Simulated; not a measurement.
# F, PBE: a self-consistent calculation at fixed positions

Program: an electronic-structure code (development build), plane waves with its own PAW datasets. The system is an isolated atom, molecule or cluster in a periodic box.

## Input

Lengths are in Å, energies in eV and positions fractional. Keys for the starting density, mixing and convergence are left out.

```yaml
crystal:
  lattice:
    - [6.499511, 0.0, 0.0]
    - [0.0, 6.477718, 0.0]
    - [0.0, 0.0, 9.088074]
  atoms:
    - { symbol: F, position: [0.198221, 0.290078, 0.384388] }
kpoints:
  mp_grid: { grid: [1, 1, 1], shift: [0.0, 0.0, 0.0] }
magnetization:
  spin_polarized: false
scf:
  occupations: { method: fermi_dirac }
  lower_state_search: "off"
hamiltonian:
  pseudopotentials: { kind: paw }
  xc: pbe
basis:
  ecutwfc: 420
```

## Result

- Free energy: -804.0285 eV per cell, -804.0285 eV per atom (its zero depends on the PAW datasets)
- Energy extrapolated to zero smearing: -803.8933 eV per cell
- Valence electrons: 7
- k-points at the start of the run: 1
- Spin: not polarised

Electrons near each atom are the smooth valence density's integral over a sphere (radii in Å: F 0.96). The spheres may overlap, only waves up to 11 Å⁻¹ are summed, and the values aren't ionic charges.

| Atom | Electrons |
|---|---|
| F 1 | 6.24 |

Long-wave Fourier components of the smooth valence density, as its integral over the cell times exp(-iG·r), in electrons:

| h k l | d, Å | Re | Im |
|---|---|---|---|
| 0 0 1 | 9.088 | -5.06 | -4.50 |
| 1 0 0 | 6.500 | 2.10 | -6.21 |
| 0 1 0 | 6.478 | -1.63 | -6.35 |
| 1 0 1 | 5.287 | -5.51 | 3.15 |
| 1 0 -1 | 5.287 | 2.48 | 5.84 |
| 0 1 1 | 5.275 | -2.90 | 5.64 |
| 0 1 -1 | 5.275 | 5.26 | 3.54 |
| 1 1 0 | 4.588 | -6.14 | -0.45 |
| 1 -1 0 | 4.588 | 5.16 | 3.36 |
| 0 0 2 | 4.544 | 0.72 | 6.10 |
| 1 1 1 | 4.096 | 4.16 | 4.28 |
| 1 1 -1 | 4.096 | 4.74 | -3.62 |
| 1 -1 1 | 4.096 | -1.57 | -5.75 |
| 1 -1 -1 | 4.096 | -5.90 | 0.89 |

This state isn't known to be the ground state.
